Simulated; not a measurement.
# Ti, r2SCAN: a self-consistent calculation at fixed positions

Program: an electronic-structure code (development build), plane waves with its own PAW datasets. The system is an isolated atom, molecule or cluster in a periodic box.

## Input

Lengths are in Å, energies in eV and positions fractional. Keys for the starting density, mixing and convergence are left out.

```yaml
crystal:
  lattice:
    - [7.572538, 0.0, 0.0]
    - [0.0, 7.572538, 0.0]
    - [0.0, 0.0, 7.572538]
  atoms:
    - { symbol: Ti, position: [0.5, 0.5, 0.5], spin: 2.0 }
kpoints:
  mp_grid: { grid: [1, 1, 1], shift: [0.0, 0.0, 0.0] }
magnetization:
  spin_polarized: true
scf:
  occupations: { method: fermi_dirac }
hamiltonian:
  pseudopotentials: { kind: paw }
  xc: r2scan
basis:
  ecutwfc: 500
```

## Result

- Free energy: -2499.8691 eV per cell, -2499.8691 eV per atom (its zero depends on the PAW datasets)
- Energy extrapolated to zero smearing: -2499.8668 eV per cell
- Valence electrons: 12
- k-points at the start of the run: 1 (the crystal's symmetry wasn't imposed)
- Spin: collinear
- Total spin moment of the cell: about 4.0 μB

Electrons near each atom are the smooth valence density's integral over a sphere (radii in Å: Ti 1.40). The spheres may overlap, only waves up to 11 Å⁻¹ are summed, and the values aren't ionic charges. The spin moments are the program's own, from other spheres that don't overlap.

| Atom | Electrons | Spin moment, μB |
|---|---|---|
| Ti 1 | 10.60 | 3.90 |

Long-wave Fourier components of the smooth valence density, as its integral over the cell times exp(-iG·r), in electrons:

| h k l | d, Å | Re | Im |
|---|---|---|---|
| 0 0 1 | 7.572 | -10.8 | 0.00 |
| 0 1 0 | 7.572 | -10.8 | 0.00 |
| 1 0 0 | 7.572 | -10.8 | 0.00 |
| 0 1 1 | 5.355 | 9.91 | 0.00 |
| 0 1 -1 | 5.355 | 9.93 | 0.00 |
| 1 0 1 | 5.355 | 9.91 | 0.00 |
| 1 0 -1 | 5.355 | 9.93 | 0.00 |
| 1 1 0 | 5.355 | 9.91 | 0.00 |
| 1 -1 0 | 5.355 | 9.93 | 0.00 |
| 1 1 1 | 4.372 | -9.24 | 0.00 |
| 1 1 -1 | 4.372 | -9.19 | 0.00 |
| 1 -1 1 | 4.372 | -9.19 | 0.00 |
| 1 -1 -1 | 4.372 | -9.19 | 0.00 |
| 0 0 2 | 3.786 | 8.68 | 0.00 |

This state isn't known to be the ground state.
